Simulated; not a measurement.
# C, CAM-B3LYP: a self-consistent calculation at fixed positions

Program: an electronic-structure code (development build), plane waves with its own PAW datasets. The system is an isolated atom, molecule or cluster in a periodic box.

## Input

Lengths are in Å, energies in eV and positions fractional. Keys for the starting density, mixing and convergence are left out.

```yaml
crystal:
  lattice:
    - [8.324699, 0.0, 0.0]
    - [0.0, 8.324699, 0.0]
    - [0.0, 0.0, 8.324699]
  atoms:
    - { symbol: C, position: [0.5, 0.5, 0.5], spin: 2.0 }
kpoints:
  mp_grid: { grid: [1, 1, 1], shift: [0, 0, 0] }
magnetization:
  spin_polarized: true
scf:
  occupations: { method: gaussian, width: 0.031 }
hamiltonian:
  pseudopotentials: { kind: paw }
  xc: cam_b3lyp
basis:
  ecutwfc: 420
```

## Result

- Free energy: -244.1805 eV per cell, -244.1805 eV per atom (its zero depends on the PAW datasets)
- Valence electrons: 4
- Spin: collinear
- Total spin moment of the cell: about 2.0 μB

Electrons near each atom are the smooth valence density's integral over a sphere (radii in Å: C 1.06). The spheres may overlap, only waves up to 11 Å⁻¹ are summed, and the values aren't ionic charges. The spin moments are the program's own, from other spheres that don't overlap.

| Atom | Electrons | Spin moment, μB |
|---|---|---|
| C 1 | 2.89 | 2.00 |

Long-wave Fourier components of the smooth valence density, as its integral over the cell times exp(-iG·r), in electrons:

| h k l | d, Å | Re | Im |
|---|---|---|---|
| 0 0 1 | 8.325 | -3.66 | 0.00 |
| 0 1 0 | 8.325 | -3.65 | 0.00 |
| 1 0 0 | 8.325 | -3.66 | 0.00 |
| 0 1 1 | 5.886 | 3.41 | 0.00 |
| 0 1 -1 | 5.886 | 3.28 | 0.00 |
| 1 0 1 | 5.886 | 3.28 | 0.00 |
| 1 0 -1 | 5.886 | 3.42 | 0.00 |
| 1 1 0 | 5.886 | 3.28 | 0.00 |
| 1 -1 0 | 5.886 | 3.41 | 0.00 |
| 1 1 1 | 4.806 | -3.01 | 0.00 |
| 1 1 -1 | 4.806 | -3.02 | 0.00 |
| 1 -1 1 | 4.806 | -3.01 | 0.00 |
| 1 -1 -1 | 4.806 | -3.25 | 0.00 |
| 0 0 2 | 4.162 | 2.83 | 0.00 |

This state isn't known to be the ground state.
